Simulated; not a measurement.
# Ag3Bi3S6, a composed functional: a self-consistent calculation at fixed positions

Program: an electronic-structure code (development build), plane waves with its own PAW datasets. The cell is strained, with displaced atoms. It was generated, and needn't be a real material.

## Input

Lengths are in Å, energies in eV and positions fractional. Keys for the starting density, mixing and convergence are left out.

```yaml
crystal:
  lattice:
    - [1.996411, 3.56688, 0.072434]
    - [-2.140677, 3.650172, -0.075549]
    - [0.693013, -0.008423, 19.112226]
  atoms:
    - { symbol: Ag, position: [0.034129, 0.027499, 0.01515] }
    - { symbol: Ag, position: [0.31053, 0.309669, 0.673701] }
    - { symbol: Ag, position: [0.739536, 0.633244, 0.348126] }
    - { symbol: Bi, position: [0.979557, 0.981287, 0.491723] }
    - { symbol: Bi, position: [0.339407, 0.374885, 0.156955] }
    - { symbol: Bi, position: [0.75284, 0.556693, 0.840164] }
    - { symbol: S, position: [0.021994, 0.964954, 0.255586] }
    - { symbol: S, position: [0.978911, 0.999996, 0.75558] }
    - { symbol: S, position: [0.288874, 0.364203, 0.933036] }
    - { symbol: S, position: [0.681829, 0.60197, 0.077167] }
    - { symbol: S, position: [0.412493, 0.285472, 0.40921] }
    - { symbol: S, position: [0.631688, 0.737191, 0.616742] }
kpoints:
  mp_grid: { grid: [5, 5, 1], shift: [0.0, 0.0, 0.5] }
magnetization:
  spin_polarized: false
scf:
  occupations: { method: fermi_dirac }
  lower_state_search: "off"
hamiltonian:
  pseudopotentials: { kind: paw }
  xc: { exchange: { rpw86: 0.43, b88: 0.57 }, correlation: lyp }
basis:
  ecutwfc: 420
```

## Result

- Free energy: -65650.3050 eV per cell, -5470.8588 eV per atom (its zero depends on the PAW datasets)
- Energy extrapolated to zero smearing: -65650.2785 eV per cell
- Valence electrons: 138
- k-points at the start of the run: 13
- Spin: not polarised

Electrons near each atom are the smooth valence density's integral over a sphere (radii in Å: Ag 1.40, Bi 1.40, S 1.32). The spheres may overlap, only waves up to 11 Å⁻¹ are summed, and the values aren't ionic charges.

| Atom | Electrons |
|---|---|
| Ag 1 | 18.05 |
| Ag 2 | 18.04 |
| Ag 3 | 17.93 |
| Bi 4 | 12.60 |
| Bi 5 | 12.66 |
| Bi 6 | 12.68 |
| S 7 | 5.17 |
| S 8 | 5.29 |
| S 9 | 5.25 |
| S 10 | 5.43 |
| S 11 | 5.31 |
| S 12 | 5.23 |

Long-wave Fourier components of the smooth valence density, as the integral over the cell of the density times exp(-iG·r), in electrons:

| h k l | d, Å | Re | Im |
|---|---|---|---|
| 0 0 1 | 19.075 | 1.75 | -0.62 |
| 0 0 2 | 9.538 | 2.45 | -0.10 |
| 0 0 3 | 6.358 | 18.5 | -15.3 |
| 0 0 4 | 4.769 | -7.54 | 2.27 |
| 0 0 5 | 3.815 | 0.04 | -7.24 |
| 0 1 0 | 3.645 | -5.93 | -7.07 |
| 0 1 -1 | 3.623 | -9.98 | -5.85 |
| 1 1 0 | 3.606 | -2.84 | -2.22 |
| 1 1 1 | 3.544 | 9.74 | -12.3 |
| 1 1 -1 | 3.543 | 13.7 | -1.72 |
| 0 1 1 | 3.540 | 11.3 | -5.47 |
| 1 0 0 | 3.521 | 11.2 | 1.05 |
| 1 0 1 | 3.502 | 14.8 | -7.23 |
| 0 1 -2 | 3.479 | 44.6 | 9.06 |

This state isn't known to be the ground state.
